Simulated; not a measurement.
# KZn4P3, r2SCAN: a self-consistent calculation at fixed positions

Program: an electronic-structure code (development build), plane waves with its own PAW datasets. The cell is a known structure type with other elements put in, at an estimated volume. It was generated, and needn't be a real material.

## Input

Lengths are in Å, energies in eV and positions fractional. Keys for the starting density, mixing and convergence are left out.

```yaml
crystal:
  lattice:
    - [4.005282, 0.0, 0.0]
    - [0.0, 4.005282, 0.0]
    - [0.0, 0.0, 9.935009]
  atoms:
    - { symbol: K, position: [0.0, 0.0, 0.5] }
    - { symbol: Zn, position: [0.0, 0.5, 0.15773] }
    - { symbol: Zn, position: [0.5, 0.0, 0.15773] }
    - { symbol: Zn, position: [0.0, 0.5, 0.84227] }
    - { symbol: Zn, position: [0.5, 0.0, 0.84227] }
    - { symbol: P, position: [0.5, 0.5, 0.28642] }
    - { symbol: P, position: [0.5, 0.5, 0.71358] }
    - { symbol: P, position: [0.0, 0.0, 0.0] }
kpoints:
  mp_grid: { grid: [5, 5, 2], shift: [0.5, 0.5, 0.0] }
magnetization:
  spin_polarized: false
scf:
  occupations: { method: fermi_dirac }
  lower_state_search: "off"
hamiltonian:
  pseudopotentials: { kind: paw }
  xc: r2scan
basis:
  ecutwfc: 500
```

## Result

- Free energy: -17125.8886 eV per cell, -2140.7361 eV per atom (its zero depends on the PAW datasets)
- Energy extrapolated to zero smearing: -17125.8884 eV per cell
- Valence electrons: 72
- k-points at the start of the run: 12
- Spin: not polarised

Electrons near each atom are the smooth valence density's integral over a sphere (radii in Å: K 1.40, Zn 1.40, P 1.39). The spheres may overlap, only waves up to 11 Å⁻¹ are summed, and the values aren't ionic charges.

| Atom | Electrons |
|---|---|
| K 1 | 7.78 |
| Zn 2 | 11.39 |
| Zn 3 | 11.39 |
| Zn 4 | 11.39 |
| Zn 5 | 11.39 |
| P 6 | 4.63 |
| P 7 | 4.63 |
| P 8 | 4.79 |

Long-wave Fourier components of the smooth valence density, as the integral over the cell of the density times exp(-iG·r), in electrons:

| h k l | d, Å | Re | Im |
|---|---|---|---|
| 0 0 1 | 9.935 | 19.3 | 0.00 |
| 0 0 2 | 4.968 | -12.4 | 0.00 |
| 0 1 0 | 4.005 | 3.13 | 0.00 |
| 1 0 0 | 4.005 | 3.13 | 0.00 |
| 0 1 1 | 3.715 | -2.05 | 0.00 |
| 0 1 -1 | 3.715 | -2.05 | 0.00 |
| 1 0 1 | 3.715 | -2.05 | 0.00 |
| 1 0 -1 | 3.715 | -2.05 | 0.00 |
| 0 0 3 | 3.312 | -35.4 | 0.00 |
| 0 1 2 | 3.118 | 10.7 | 0.00 |
| 0 1 -2 | 3.118 | 10.7 | 0.00 |
| 1 0 2 | 3.118 | 10.7 | 0.00 |
| 1 0 -2 | 3.118 | 10.7 | 0.00 |
| 1 1 0 | 2.832 | -23.1 | 0.00 |

This state isn't known to be the ground state.
